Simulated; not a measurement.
# Dy2Ag4In2, r2SCAN: a self-consistent calculation at fixed positions

Program: an electronic-structure code (development build), plane waves with its own PAW datasets. The cell matches entry 1509789 of the Crystallography Open Database, at 0.978 times its volume per atom.

## Input

Lengths are in Å, energies in eV and positions fractional. Keys for the starting density, mixing and convergence are left out.

```yaml
crystal:
  lattice:
    - [0.0, 3.40973172, 3.40973172]
    - [3.40973172, 0.0, 3.40973172]
    - [6.81946344, 6.81946344, 0.0]
  atoms:
    - { symbol: Dy, position: [0.0, 0.0, 0.0], spin: 5.0 }
    - { symbol: Dy, position: [0.0, 0.0, 0.5], spin: -5.0 }
    - { symbol: Ag, position: [0.25, 0.25, 0.125], spin: 0.0 }
    - { symbol: Ag, position: [0.25, 0.25, 0.625], spin: 0.0 }
    - { symbol: Ag, position: [0.75, 0.75, 0.375], spin: 0.0 }
    - { symbol: Ag, position: [0.75, 0.75, 0.875], spin: 0.0 }
    - { symbol: In, position: [0.5, 0.5, 0.25], spin: 0.0 }
    - { symbol: In, position: [0.5, 0.5, 0.75], spin: 0.0 }
kpoints:
  mp_grid: { grid: [5, 5, 3], shift: [0.5, 0.5, 0.0] }
magnetization:
  spin_polarized: true
scf:
  occupations: { method: fermi_dirac }
hamiltonian:
  pseudopotentials: { kind: paw }
  xc: r2scan
basis:
  ecutwfc: 500
```

## Result

- Free energy: -62878.7770 eV per cell, -7859.8471 eV per atom (its zero depends on the PAW datasets)
- Energy extrapolated to zero smearing: -62878.6769 eV per cell
- Valence electrons: 142
- k-points at the start of the run: 24
- Spin: collinear
- Total spin moment of the cell: about 0.0 μB

Electrons near each atom are the smooth valence density's integral over a sphere (radii in Å: Dy 1.40, Ag 1.40, In 1.40). The spheres may overlap, only waves up to 11 Å⁻¹ are summed, and the values aren't ionic charges. The spin moments are the program's own, from other spheres that don't overlap.

| Atom | Electrons | Spin moment, μB |
|---|---|---|
| Dy 1 | 17.86 | 4.80 |
| Dy 2 | 17.86 | -4.80 |
| Ag 3 | 18.21 | 0.00 |
| Ag 4 | 18.21 | 0.00 |
| Ag 5 | 18.21 | 0.00 |
| Ag 6 | 18.21 | 0.00 |
| In 7 | 11.56 | 0.00 |
| In 8 | 11.56 | 0.00 |

Long-wave Fourier components of the smooth valence density, as its integral over the cell times exp(-iG·r), in electrons:

| h k l | d, Å | Re | Im |
|---|---|---|---|
| 0 0 2 | 3.937 | 11.0 | 0.00 |
| 0 1 0 | 3.937 | 11.0 | 0.00 |
| 1 0 0 | 3.937 | 11.0 | 0.00 |
| 1 1 2 | 3.937 | 11.0 | 0.00 |
| 0 1 2 | 3.410 | -10.9 | 0.00 |
| 1 0 2 | 3.410 | -10.9 | 0.00 |
| 1 1 0 | 3.410 | -10.9 | 0.00 |
| 1 2 2 | 2.411 | 74.7 | 0.00 |
| 2 1 2 | 2.411 | 74.7 | 0.00 |
| 0 1 -2 | 2.411 | 74.7 | 0.00 |
| 1 0 -2 | 2.411 | 74.7 | 0.00 |
| 1 1 4 | 2.411 | 74.6 | 0.00 |
| 1 -1 0 | 2.411 | 74.7 | 0.00 |
| 0 1 4 | 2.056 | 7.95 | 0.00 |

This state isn't known to be the ground state. An open f shell has many self-consistent states, and a run often ends in a higher one.
